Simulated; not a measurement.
# Se2Ca4, r2SCAN: a self-consistent calculation at fixed positions

Program: an electronic-structure code (development build), plane waves with its own PAW datasets. The cell is a known structure type with other elements put in, then strained and with its atoms displaced. It was generated, and needn't be a real material.

## Input

Lengths are in Å, energies in eV and positions fractional. Keys for the starting density, mixing and convergence are left out.

```yaml
crystal:
  lattice:
    - [4.827476, -0.021134, -0.001596]
    - [-2.432041, 4.079932, 0.003045]
    - [-0.002096, 0.003409, 6.218443]
  atoms:
    - { symbol: Se, position: [0.327132, 0.643239, 0.264343] }
    - { symbol: Se, position: [0.677233, 0.344703, 0.75793] }
    - { symbol: Ca, position: [0.022632, 0.01089, 0.011012] }
    - { symbol: Ca, position: [0.988194, 0.017785, 0.494718] }
    - { symbol: Ca, position: [0.32441, 0.658077, 0.749111] }
    - { symbol: Ca, position: [0.697636, 0.357597, 0.232669] }
kpoints:
  mp_grid: { grid: [4, 5, 3], shift: [0.5, 0.0, 0.0] }
magnetization:
  spin_polarized: false
scf:
  occupations: { method: fermi_dirac }
  lower_state_search: "off"
hamiltonian:
  pseudopotentials: { kind: paw }
  xc: r2scan
basis:
  ecutwfc: 500
```

## Result

- Free energy: -18245.9233 eV per cell, -3040.9872 eV per atom (its zero depends on the PAW datasets)
- Energy extrapolated to zero smearing: -18245.8267 eV per cell
- Valence electrons: 72
- k-points at the start of the run: 30
- Spin: not polarised

Electrons near each atom are the smooth valence density's integral over a sphere (radii in Å: Se 1.40, Ca 1.40). The spheres may overlap, only waves up to 11 Å⁻¹ are summed, and the values aren't ionic charges.

| Atom | Electrons |
|---|---|
| Se 1 | 15.28 |
| Se 2 | 15.26 |
| Ca 3 | 8.77 |
| Ca 4 | 8.74 |
| Ca 5 | 8.78 |
| Ca 6 | 8.82 |

Long-wave Fourier components of the smooth valence density, as its integral over the cell times exp(-iG·r), in electrons:

| h k l | d, Å | Re | Im |
|---|---|---|---|
| 0 0 1 | 6.218 | 0.28 | -0.78 |
| 1 -1 0 | 4.168 | -4.89 | 1.55 |
| 1 0 0 | 4.136 | -3.04 | 0.06 |
| 0 1 0 | 4.069 | -9.41 | -1.46 |
| 1 -1 -1 | 3.464 | -10.6 | -2.20 |
| 1 -1 1 | 3.461 | 10.3 | -5.32 |
| 1 0 -1 | 3.444 | 9.57 | 1.99 |
| 1 0 1 | 3.444 | -9.62 | -0.38 |
| 0 1 1 | 3.407 | 8.80 | -1.06 |
| 0 1 -1 | 3.403 | -8.93 | -2.16 |
| 0 0 2 | 3.109 | -22.4 | 1.40 |
| 1 -1 -2 | 2.494 | 24.2 | 0.91 |
| 1 -1 2 | 2.491 | 20.9 | -0.93 |
| 1 0 -2 | 2.485 | 19.9 | 0.51 |

This state isn't known to be the ground state.
